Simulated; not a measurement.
# Ag2BrIn, r2SCAN: a self-consistent calculation at fixed positions

Program: an electronic-structure code (development build), plane waves with its own PAW datasets. The cell is a known structure type with other elements put in, then strained and with its atoms displaced. It was generated, and needn't be a real material.

## Input

Lengths are in Å, energies in eV and positions fractional. Keys for the starting density, mixing and convergence are left out.

```yaml
crystal:
  lattice:
    - [-0.029621, 3.46055, 3.504822]
    - [3.593273, -0.125721, 3.600922]
    - [3.531584, 3.494962, -0.064033]
  atoms:
    - { symbol: Ag, position: [0.272076, 0.236052, 0.280339] }
    - { symbol: Ag, position: [0.68548, 0.753306, 0.735082] }
    - { symbol: Br, position: [0.525418, 0.446793, 0.517104] }
    - { symbol: In, position: [0.965176, 0.026996, 0.955402] }
kpoints:
  mp_grid: { grid: [5, 4, 4], shift: [0.5, 0.5, 0.5] }
magnetization:
  spin_polarized: false
scf:
  occupations: { method: fermi_dirac }
  lower_state_search: "off"
hamiltonian:
  pseudopotentials: { kind: paw }
  xc: r2scan
basis:
  ecutwfc: 500
```

## Result

- Free energy: -23611.6652 eV per cell, -5902.9163 eV per atom (its zero depends on the PAW datasets)
- Energy extrapolated to zero smearing: -23611.6252 eV per cell
- Valence electrons: 58
- k-points at the start of the run: 40
- Spin: not polarised

Electrons near each atom are the smooth valence density's integral over a sphere (radii in Å: Ag 1.40, Br 1.40, In 1.40). The spheres may overlap, only waves up to 11 Å⁻¹ are summed, and the values aren't ionic charges.

| Atom | Electrons |
|---|---|
| Ag 1 | 17.97 |
| Ag 2 | 17.94 |
| Br 3 | 6.08 |
| In 4 | 11.41 |

Long-wave Fourier components of the smooth valence density, as its integral over the cell times exp(-iG·r), in electrons:

| h k l | d, Å | Re | Im |
|---|---|---|---|
| 0 1 0 | 4.229 | 6.90 | -3.00 |
| 0 0 1 | 4.132 | 0.45 | 3.28 |
| 1 0 0 | 4.079 | -3.16 | 1.63 |
| 1 1 1 | 4.034 | 15.0 | 3.97 |
| 1 1 0 | 3.582 | -14.9 | -3.53 |
| 0 1 1 | 3.576 | -15.9 | 2.22 |
| 1 0 1 | 3.537 | -14.5 | 1.00 |
| 0 1 -1 | 2.575 | 29.5 | -0.12 |
| 1 -1 0 | 2.547 | 28.5 | 3.55 |
| 1 2 1 | 2.541 | 29.0 | 5.00 |
| 1 0 -1 | 2.521 | 29.5 | 3.44 |
| 1 1 2 | 2.483 | 25.9 | 4.81 |
| 2 1 1 | 2.462 | 23.8 | 7.33 |
| 1 2 0 | 2.195 | 7.34 | -0.61 |

This state isn't known to be the ground state.
